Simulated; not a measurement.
# Ge6Yb6Ag6, PBEsol: a self-consistent calculation at fixed positions

Program: an electronic-structure code (development build), plane waves with its own PAW datasets. The cell is strained, with displaced atoms. It was generated, and needn't be a real material.

## Input

Lengths are in Å, energies in eV and positions fractional. Keys for the starting density, mixing and convergence are left out.

```yaml
crystal:
  lattice:
    - [7.115377, 0.0083, 0.102817]
    - [-3.490162, 5.969347, 4.23861]
    - [3.610838, -5.857938, 4.177019]
  atoms:
    - { symbol: Ge, position: [0.00408, 0.98966, 0.996144] }
    - { symbol: Ge, position: [0.991055, 0.4979, 0.504147] }
    - { symbol: Yb, position: [0.578939, 0.003858, 0.996676] }
    - { symbol: Yb, position: [0.581844, 0.503682, 0.509532] }
    - { symbol: Yb, position: [0.399313, 0.702945, 0.298408] }
    - { symbol: Yb, position: [0.407996, 0.212292, 0.802928] }
    - { symbol: Yb, position: [0.000184, 0.792634, 0.21096] }
    - { symbol: Yb, position: [0.979484, 0.272205, 0.697235] }
    - { symbol: Ge, position: [0.324088, 0.087716, 0.421365] }
    - { symbol: Ge, position: [0.342627, 0.592139, 0.92744] }
    - { symbol: Ge, position: [0.686687, 0.422303, 0.078075] }
    - { symbol: Ge, position: [0.684961, 0.927753, 0.59115] }
    - { symbol: Ag, position: [0.246098, 0.238049, 0.248652] }
    - { symbol: Ag, position: [0.257401, 0.761912, 0.751531] }
    - { symbol: Ag, position: [0.747028, 0.123917, 0.382979] }
    - { symbol: Ag, position: [0.732652, 0.619952, 0.885313] }
    - { symbol: Ag, position: [0.006955, 0.376361, 0.127414] }
    - { symbol: Ag, position: [0.996097, 0.879252, 0.621793] }
kpoints:
  mp_grid: { grid: [3, 3, 3], shift: [0.0, 0.0, 0.5] }
magnetization:
  spin_polarized: false
scf:
  occupations: { method: fermi_dirac }
  lower_state_search: "off"
hamiltonian:
  pseudopotentials: { kind: paw }
  xc: pbesol
basis:
  ecutwfc: 420
```

## Result

- Free energy: -152723.1065 eV per cell, -8484.6170 eV per atom (its zero depends on the PAW datasets)
- Energy extrapolated to zero smearing: -152722.6651 eV per cell
- Valence electrons: 342
- k-points at the start of the run: 14
- Spin: not polarised

Electrons near each atom are the smooth valence density's integral over a sphere (radii in Å: Ge 1.40, Yb 1.40, Ag 1.40). The spheres may overlap, only waves up to 11 Å⁻¹ are summed, and the values aren't ionic charges.

| Atom | Electrons |
|---|---|
| Ge 1 | 13.04 |
| Ge 2 | 13.03 |
| Yb 3 | 22.10 |
| Yb 4 | 22.07 |
| Yb 5 | 22.07 |
| Yb 6 | 22.08 |
| Yb 7 | 22.09 |
| Yb 8 | 22.13 |
| Ge 9 | 13.14 |
| Ge 10 | 13.13 |
| Ge 11 | 13.12 |
| Ge 12 | 13.23 |
| Ag 13 | 18.19 |
| Ag 14 | 18.19 |
| Ag 15 | 18.21 |
| Ag 16 | 18.27 |
| Ag 17 | 18.22 |
| Ag 18 | 18.27 |

Long-wave Fourier components of the smooth valence density, as its integral over the cell times exp(-iG·r), in electrons:

| h k l | d, Å | Re | Im |
|---|---|---|---|
| 0 1 0 | 6.945 | 4.42 | -0.91 |
| 0 0 1 | 6.769 | -0.37 | 1.53 |
| 1 0 0 | 6.101 | 4.07 | 0.46 |
| 1 -1 1 | 6.091 | 0.64 | -1.21 |
| 0 1 -1 | 5.916 | -1.23 | -2.13 |
| 1 0 1 | 5.510 | -11.9 | -7.65 |
| 1 -1 0 | 5.356 | 2.05 | -1.36 |
| 0 1 1 | 4.205 | 1.38 | 5.53 |
| 1 1 0 | 4.071 | 7.82 | -4.77 |
| 1 -2 1 | 4.002 | -4.01 | -6.54 |
| 1 -1 2 | 3.994 | 4.36 | -1.43 |
| 1 0 -1 | 3.939 | 0.93 | 2.75 |
| 0 2 -1 | 3.609 | 2.48 | 1.00 |
| 2 -1 1 | 3.557 | -5.36 | -20.1 |

This state isn't known to be the ground state.
